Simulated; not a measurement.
# Ho2Tl6, PBE: a self-consistent calculation at fixed positions

Program: an electronic-structure code (development build), plane waves with its own PAW datasets. The cell matches entry 1522648 of the Crystallography Open Database, at 1.011 times its volume per atom.

## Input

Lengths are in Å, energies in eV and positions fractional. Keys for the starting density, mixing and convergence are left out.

```yaml
crystal:
  lattice:
    - [4.68297154, 0.0, 4.68297154]
    - [0.0, 4.68297154, 0.0]
    - [4.68297154, 0.0, -4.68297154]
  atoms:
    - { symbol: Ho, position: [0.0, 0.0, 0.0], spin: 4.0 }
    - { symbol: Ho, position: [0.5, 0.0, 0.5], spin: -4.0 }
    - { symbol: Tl, position: [0.25, 0.5, 0.75] }
    - { symbol: Tl, position: [0.75, 0.5, 0.25] }
    - { symbol: Tl, position: [0.0, 0.0, 0.5] }
    - { symbol: Tl, position: [0.5, 0.0, 0.0] }
    - { symbol: Tl, position: [0.25, 0.5, 0.25] }
    - { symbol: Tl, position: [0.75, 0.5, 0.75] }
kpoints:
  mp_grid: { grid: [3, 4, 3], shift: [0.0, 0.0, 0.0] }
magnetization:
  spin_polarized: true
scf:
  occupations: { method: fermi_dirac }
hamiltonian:
  pseudopotentials: { kind: paw }
  xc: pbe
basis:
  ecutwfc: 420
```

## Result

- Free energy: -91305.4168 eV per cell, -11413.1771 eV per atom (its zero depends on the PAW datasets)
- Energy extrapolated to zero smearing: -91305.2562 eV per cell
- Valence electrons: 120
- k-points at the start of the run: 19 (the crystal's symmetry wasn't imposed)
- Spin: collinear
- Total spin moment of the cell: about 0.0 μB

Electrons near each atom are the smooth valence density's integral over a sphere (radii in Å: Ho 1.40, Tl 1.40). The spheres may overlap, only waves up to 11 Å⁻¹ are summed, and the values aren't ionic charges. The spin moments are the program's own, from other spheres that don't overlap.

| Atom | Electrons | Spin moment, μB |
|---|---|---|
| Ho 1 | 18.88 | 3.47 |
| Ho 2 | 18.88 | -3.47 |
| Tl 3 | 11.36 | 0.00 |
| Tl 4 | 11.36 | 0.00 |
| Tl 5 | 11.35 | 0.00 |
| Tl 6 | 11.35 | 0.00 |
| Tl 7 | 11.36 | 0.00 |
| Tl 8 | 11.36 | 0.00 |

Long-wave Fourier components of the smooth valence density, as its integral over the cell times exp(-iG·r), in electrons:

| h k l | d, Å | Re | Im |
|---|---|---|---|
| 0 1 0 | 4.683 | 14.4 | 0.00 |
| 1 0 1 | 4.683 | 14.4 | 0.00 |
| 1 0 -1 | 4.683 | 14.4 | 0.00 |
| 0 0 2 | 3.311 | 13.4 | 0.00 |
| 1 1 1 | 3.311 | 13.4 | 0.00 |
| 1 1 -1 | 3.311 | 13.4 | 0.00 |
| 1 -1 1 | 3.311 | 13.4 | 0.00 |
| 1 -1 -1 | 3.311 | 13.4 | 0.00 |
| 2 0 0 | 3.311 | 13.4 | 0.00 |
| 0 1 2 | 2.704 | 61.6 | 0.00 |
| 0 1 -2 | 2.704 | 61.6 | 0.00 |
| 2 1 0 | 2.704 | 61.6 | 0.00 |
| 2 -1 0 | 2.704 | 61.6 | 0.00 |
| 0 2 0 | 2.341 | 52.0 | 0.00 |

This state isn't known to be the ground state. An open f shell has many self-consistent states, and a run often ends in a higher one.
